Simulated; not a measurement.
# In4Sr2As4, a composed functional: a self-consistent calculation at fixed positions

Program: an electronic-structure code (development build), plane waves with its own PAW datasets. The cell is strained, with displaced atoms. It was generated, and needn't be a real material.

## Input

Lengths are in Å, energies in eV and positions fractional. Keys for the starting density, mixing and convergence are left out.

```yaml
crystal:
  lattice:
    - [2.100345, 3.661887, -0.023441]
    - [-2.024925, 3.618343, -0.006171]
    - [-0.074075, -0.07333, 17.804877]
  atoms:
    - { symbol: In, position: [0.330624, 0.343339, 0.182955] }
    - { symbol: In, position: [0.684913, 0.674392, 0.675894] }
    - { symbol: In, position: [0.33999, 0.357056, 0.333605] }
    - { symbol: In, position: [0.678054, 0.652248, 0.822985] }
    - { symbol: Sr, position: [0.969888, 0.050663, 0.009709] }
    - { symbol: Sr, position: [0.947944, 0.062355, 0.501764] }
    - { symbol: As, position: [0.339584, 0.309481, 0.613679] }
    - { symbol: As, position: [0.68746, 0.662482, 0.103554] }
    - { symbol: As, position: [0.28601, 0.357803, 0.884812] }
    - { symbol: As, position: [0.670118, 0.640409, 0.402986] }
kpoints:
  mp_grid: { grid: [5, 5, 1], shift: [0.5, 0.0, 0.5] }
magnetization:
  spin_polarized: false
scf:
  occupations: { method: fermi_dirac }
  lower_state_search: "off"
hamiltonian:
  pseudopotentials: { kind: paw }
  xc: { exchange: rpw86, correlation: lda }
basis:
  ecutwfc: 420
```

## Result

- Free energy: -49763.5627 eV per cell, -4976.3563 eV per atom (its zero depends on the PAW datasets)
- Energy extrapolated to zero smearing: -49763.5602 eV per cell
- Valence electrons: 132
- k-points at the start of the run: 13
- Spin: not polarised

Electrons near each atom are the smooth valence density's integral over a sphere (radii in Å: In 1.40, Sr 1.40, As 1.40). The spheres may overlap, only waves up to 11 Å⁻¹ are summed, and the values aren't ionic charges.

| Atom | Electrons |
|---|---|
| In 1 | 11.50 |
| In 2 | 11.65 |
| In 3 | 11.57 |
| In 4 | 11.65 |
| Sr 5 | 8.13 |
| Sr 6 | 8.16 |
| As 7 | 14.32 |
| As 8 | 14.27 |
| As 9 | 14.27 |
| As 10 | 14.33 |

Long-wave Fourier components of the smooth valence density, as the integral over the cell of the density times exp(-iG·r), in electrons:

| h k l | d, Å | Re | Im |
|---|---|---|---|
| 0 0 1 | 17.804 | -1.72 | 1.77 |
| 0 0 2 | 8.902 | 1.68 | -0.24 |
| 0 0 3 | 5.935 | -1.50 | -4.99 |
| 0 0 4 | 4.451 | -42.3 | 0.48 |
| 1 1 0 | 3.639 | -30.3 | -1.20 |
| 1 0 0 | 3.621 | -24.0 | 3.50 |
| 1 1 -1 | 3.571 | -5.20 | 4.89 |
| 0 0 5 | 3.561 | 3.32 | -10.6 |
| 1 1 1 | 3.560 | 1.85 | -5.97 |
| 0 1 0 | 3.557 | -33.1 | -4.07 |
| 1 0 -1 | 3.556 | 6.08 | -2.33 |
| 1 0 1 | 3.541 | 2.60 | 0.04 |
| 0 1 1 | 3.490 | -2.72 | 3.41 |
| 0 1 -1 | 3.486 | 1.62 | 1.36 |

This state isn't known to be the ground state.
